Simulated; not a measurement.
# CBNH4, BLYP: a self-consistent calculation at fixed positions

Program: an electronic-structure code (development build), plane waves with its own PAW datasets. The system is an isolated atom, molecule or cluster in a periodic box.

## Input

Lengths are in Å, energies in eV and positions fractional. Keys for the starting density, mixing and convergence are left out.

```yaml
crystal:
  lattice:
    - [13.994546, 0.0, 0.0]
    - [0.0, 15.805571, 0.0]
    - [0.0, 0.0, 13.028412]
  atoms:
    - { symbol: C, position: [0.514168081, 0.41353604, 0.473028346] }
    - { symbol: B, position: [0.498918014, 0.494498029, 0.488301069] }
    - { symbol: "N", position: [0.48901149, 0.593673459, 0.5209889] }
    - { symbol: H, position: [0.577250846, 0.385696171, 0.454098506] }
    - { symbol: H, position: [0.453551305, 0.374309966, 0.458165079] }
    - { symbol: H, position: [0.498200603, 0.625690034, 0.459216445] }
    - { symbol: H, position: [0.422749154, 0.595046952, 0.545901494] }
kpoints:
  mp_grid: { grid: [1, 1, 1], shift: [0.0, 0.0, 0.0] }
magnetization:
  spin_polarized: false
scf:
  occupations: { method: gaussian, width: 0.0678 }
  lower_state_search: "off"
hamiltonian:
  pseudopotentials: { kind: paw }
  xc: blyp
basis:
  ecutwfc: 420
```

## Result

- Free energy: -856.1816 eV per cell, -122.3117 eV per atom (its zero depends on the PAW datasets)
- Energy extrapolated to zero smearing: -856.1816 eV per cell
- Valence electrons: 16
- k-points at the start of the run: 1
- Spin: not polarised

Electrons near each atom are the smooth valence density's integral over a sphere (radii in Å: C 1.06, B 1.15, N 1.02, H 0.66). The spheres may overlap, only waves up to 11 Å⁻¹ are summed, and the values aren't ionic charges.

| Atom | Electrons |
|---|---|
| C 1 | 4.66 |
| B 2 | 3.44 |
| N 3 | 5.37 |
| H 4 | 0.94 |
| H 5 | 0.87 |
| H 6 | 1.07 |
| H 7 | 1.02 |

Long-wave Fourier components of the smooth valence density, as its integral over the cell times exp(-iG·r), in electrons:

| h k l | d, Å | Re | Im |
|---|---|---|---|
| 0 1 0 | 15.806 | -13.3 | 0.43 |
| 1 0 0 | 13.995 | -15.4 | -0.20 |
| 0 0 1 | 13.028 | -15.3 | -0.64 |
| 1 1 0 | 10.478 | 13.5 | -0.32 |
| 1 -1 0 | 10.478 | 12.1 | 0.64 |
| 0 1 1 | 10.053 | 11.6 | 0.06 |
| 0 1 -1 | 10.053 | 13.7 | -0.98 |
| 1 0 1 | 9.536 | 14.9 | 0.81 |
| 1 0 -1 | 9.536 | 14.4 | -0.41 |
| 1 1 1 | 8.165 | -12.0 | -0.14 |
| 1 1 -1 | 8.165 | -13.7 | 0.83 |
| 1 -1 1 | 8.165 | -12.7 | -1.16 |
| 1 -1 -1 | 8.165 | -10.4 | -0.16 |
| 0 2 0 | 7.903 | 6.65 | -0.69 |

This state isn't known to be the ground state.
